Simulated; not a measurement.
# SiS2Pb, PBE: a self-consistent calculation at fixed positions

Program: an electronic-structure code (development build), plane waves with its own PAW datasets. The cell is a known structure type with other elements put in, at an estimated volume. It was generated, and needn't be a real material.

## Input

Lengths are in Å, energies in eV and positions fractional. Keys for the starting density, mixing and convergence are left out.

```yaml
crystal:
  lattice:
    - [3.643277, 0.0, 0.0]
    - [-1.821639, 3.155173, 0.0]
    - [-1.821639, 1.051721, 7.524089]
  atoms:
    - { symbol: Si, position: [0.1667, 0.8333, 0.5001] }
    - { symbol: S, position: [0.39, 0.61, 0.17] }
    - { symbol: Pb, position: [0.0, 0.0, 0.0] }
    - { symbol: S, position: [0.61, 0.39, 0.83] }
kpoints:
  mp_grid: { grid: [6, 6, 3], shift: [0.0, 0.0, 0.0] }
magnetization:
  spin_polarized: false
scf:
  occupations: { method: fermi_dirac }
  lower_state_search: "off"
hamiltonian:
  pseudopotentials: { kind: paw }
  xc: pbe
basis:
  ecutwfc: 420
```

## Result

- Free energy: -14342.3594 eV per cell, -3585.5899 eV per atom (its zero depends on the PAW datasets)
- Energy extrapolated to zero smearing: -14342.3305 eV per cell
- Valence electrons: 30
- k-points at the start of the run: 34
- Spin: not polarised

Electrons near each atom are the smooth valence density's integral over a sphere (radii in Å: Si 1.40, S 1.32, Pb 1.40). The spheres may overlap, only waves up to 11 Å⁻¹ are summed, and the values aren't ionic charges.

| Atom | Electrons |
|---|---|
| Si 1 | 2.51 |
| S 2 | 5.52 |
| Pb 3 | 12.45 |
| S 4 | 5.52 |

Long-wave Fourier components of the smooth valence density, as its integral over the cell times exp(-iG·r), in electrons:

| h k l | d, Å | Re | Im |
|---|---|---|---|
| 0 0 1 | 7.524 | 14.2 | 0.01 |
| 0 0 2 | 3.762 | 6.91 | 0.01 |
| 1 0 0 | 3.125 | 3.91 | -0.85 |
| 0 1 0 | 3.125 | 3.91 | 0.85 |
| 1 -1 -1 | 3.125 | 3.91 | 0.85 |
| 1 0 -1 | 3.039 | 8.07 | 0.78 |
| 0 1 1 | 3.039 | 8.07 | -0.78 |
| 1 -1 0 | 3.039 | 8.07 | -0.79 |
| 1 0 1 | 2.754 | 2.24 | 0.56 |
| 1 -1 -2 | 2.754 | 2.24 | -0.56 |
| 0 1 -1 | 2.754 | 2.24 | -0.56 |
| 1 0 -2 | 2.586 | 10.3 | -0.43 |
| 1 -1 1 | 2.586 | 10.3 | 0.44 |
| 0 1 2 | 2.586 | 10.3 | 0.43 |

This state isn't known to be the ground state.
